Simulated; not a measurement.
# Sn4Sr2Cu2, PBE: a self-consistent calculation at fixed positions

Program: an electronic-structure code (development build), plane waves with its own PAW datasets. The cell is strained, with displaced atoms. It was generated, and needn't be a real material.

## Input

Lengths are in Å, energies in eV and positions fractional. Keys for the starting density, mixing and convergence are left out.

```yaml
crystal:
  lattice:
    - [4.638337, 0.00143, -0.002263]
    - [2.31611, -9.902738, 0.005671]
    - [0.002238, 0.003145, -4.583175]
  atoms:
    - { symbol: Sn, position: [0.128737, 0.922428, 0.687785] }
    - { symbol: Sn, position: [0.964783, 0.070764, 0.218899] }
    - { symbol: Sr, position: [0.385896, 0.204112, 0.754057] }
    - { symbol: Sr, position: [0.567089, 0.79702, 0.324862] }
    - { symbol: Sn, position: [0.705254, 0.519506, 0.742689] }
    - { symbol: Sn, position: [0.2403, 0.507867, 0.282534] }
    - { symbol: Cu, position: [0.212764, 0.65415, 0.721031] }
    - { symbol: Cu, position: [0.820663, 0.334816, 0.287351] }
kpoints:
  mp_grid: { grid: [4, 2, 4], shift: [0.5, 0.5, 0.5] }
magnetization:
  spin_polarized: false
scf:
  occupations: { method: gaussian, width: 0.2189 }
  lower_state_search: "off"
hamiltonian:
  pseudopotentials: { kind: paw }
  xc: pbe
basis:
  ecutwfc: 420
```

## Result

- Free energy: -44437.0676 eV per cell, -5554.6335 eV per atom (its zero depends on the PAW datasets)
- Energy extrapolated to zero smearing: -44437.0217 eV per cell
- Valence electrons: 114
- k-points at the start of the run: 16
- Spin: not polarised

Electrons near each atom are the smooth valence density's integral over a sphere (radii in Å: Sn 1.40, Sr 1.40, Cu 1.40). The spheres may overlap, only waves up to 11 Å⁻¹ are summed, and the values aren't ionic charges.

| Atom | Electrons |
|---|---|
| Sn 1 | 12.48 |
| Sn 2 | 12.40 |
| Sr 3 | 7.99 |
| Sr 4 | 8.13 |
| Sn 5 | 12.31 |
| Sn 6 | 12.26 |
| Cu 7 | 18.68 |
| Cu 8 | 18.36 |

Long-wave Fourier components of the smooth valence density, as its integral over the cell times exp(-iG·r), in electrons:

| h k l | d, Å | Re | Im |
|---|---|---|---|
| 0 1 0 | 9.903 | -17.3 | 2.07 |
| 0 2 0 | 4.952 | 9.00 | -4.13 |
| 0 0 1 | 4.583 | -14.6 | 0.50 |
| 1 0 0 | 4.517 | 15.4 | -8.64 |
| 1 1 0 | 4.516 | 32.7 | -8.59 |
| 0 1 -1 | 4.162 | 29.0 | -3.23 |
| 0 1 1 | 4.157 | -21.6 | -6.68 |
| 1 -1 0 | 3.796 | -14.7 | 2.21 |
| 1 2 0 | 3.794 | -10.6 | -2.64 |
| 0 2 -1 | 3.366 | -18.4 | -6.25 |
| 0 2 1 | 3.361 | 21.6 | -5.46 |
| 0 3 0 | 3.301 | 8.28 | 7.86 |
| 1 0 1 | 3.219 | 22.7 | -5.60 |
| 1 1 1 | 3.218 | -15.3 | 3.22 |

This state isn't known to be the ground state.
